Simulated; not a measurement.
# Sb2Eu2Mn2F2, RPBE: a self-consistent calculation at fixed positions

Program: an electronic-structure code (development build), plane waves with its own PAW datasets. The cell matches entry 1548554 of the Crystallography Open Database, at 1.028 times its volume per atom.

## Input

Lengths are in Å, energies in eV and positions fractional. Keys for the starting density, mixing and convergence are left out.

```yaml
crystal:
  lattice:
    - [4.351779, 0.0, 0.0]
    - [0.0, 4.351779, 0.0]
    - [0.0, 0.0, 9.52255]
  atoms:
    - { symbol: Sb, position: [0.0, 0.5, 0.31903] }
    - { symbol: Sb, position: [0.5, 0.0, 0.68097] }
    - { symbol: Eu, position: [0.5, 0.0, 0.13954] }
    - { symbol: Eu, position: [0.0, 0.5, 0.86046] }
    - { symbol: Mn, position: [0.0, 0.0, 0.5] }
    - { symbol: Mn, position: [0.5, 0.5, 0.5] }
    - { symbol: F, position: [0.5, 0.5, 0.0] }
    - { symbol: F, position: [0.0, 0.0, 0.0] }
kpoints:
  mp_grid: { grid: [4, 4, 2], shift: [0.0, 0.0, 0.5] }
magnetization:
  spin_polarized: false
scf:
  occupations: { method: fermi_dirac }
  lower_state_search: "off"
hamiltonian:
  pseudopotentials: { kind: paw }
  xc: rpbe
basis:
  ecutwfc: 420
```

## Result

- Free energy: -39960.0973 eV per cell, -4995.0122 eV per atom (its zero depends on the PAW datasets)
- Energy extrapolated to zero smearing: -39959.0928 eV per cell
- Valence electrons: 108
- k-points at the start of the run: 6
- Spin: not polarised

Electrons near each atom are the smooth valence density's integral over a sphere (radii in Å: Sb 1.40, Eu 1.40, Mn 1.40, F 0.96). The spheres may overlap, only waves up to 11 Å⁻¹ are summed, and the values aren't ionic charges.

| Atom | Electrons |
|---|---|
| Sb 1 | 13.16 |
| Sb 2 | 13.16 |
| Eu 3 | 14.65 |
| Eu 4 | 14.65 |
| Mn 5 | 14.13 |
| Mn 6 | 14.13 |
| F 7 | 6.71 |
| F 8 | 6.71 |

Long-wave Fourier components of the smooth valence density, as its integral over the cell times exp(-iG·r), in electrons:

| h k l | d, Å | Re | Im |
|---|---|---|---|
| 0 0 1 | 9.523 | -6.90 | 0.00 |
| 0 0 2 | 4.761 | 18.1 | 0.00 |
| 0 1 1 | 3.958 | 0.00 | 1.49 |
| 0 1 -1 | 3.958 | 0.00 | -1.49 |
| 1 0 1 | 3.958 | 0.00 | -1.49 |
| 1 0 -1 | 3.958 | 0.00 | 1.49 |
| 0 1 2 | 3.212 | 0.00 | -34.3 |
| 0 1 -2 | 3.212 | 0.00 | 34.3 |
| 1 0 2 | 3.212 | 0.00 | 34.3 |
| 1 0 -2 | 3.212 | 0.00 | -34.3 |
| 0 0 3 | 3.174 | -9.96 | 0.00 |
| 1 1 0 | 3.077 | -5.76 | 0.00 |
| 1 -1 0 | 3.077 | -5.76 | 0.00 |
| 1 1 1 | 2.928 | -14.4 | 0.00 |

This state isn't known to be the ground state.
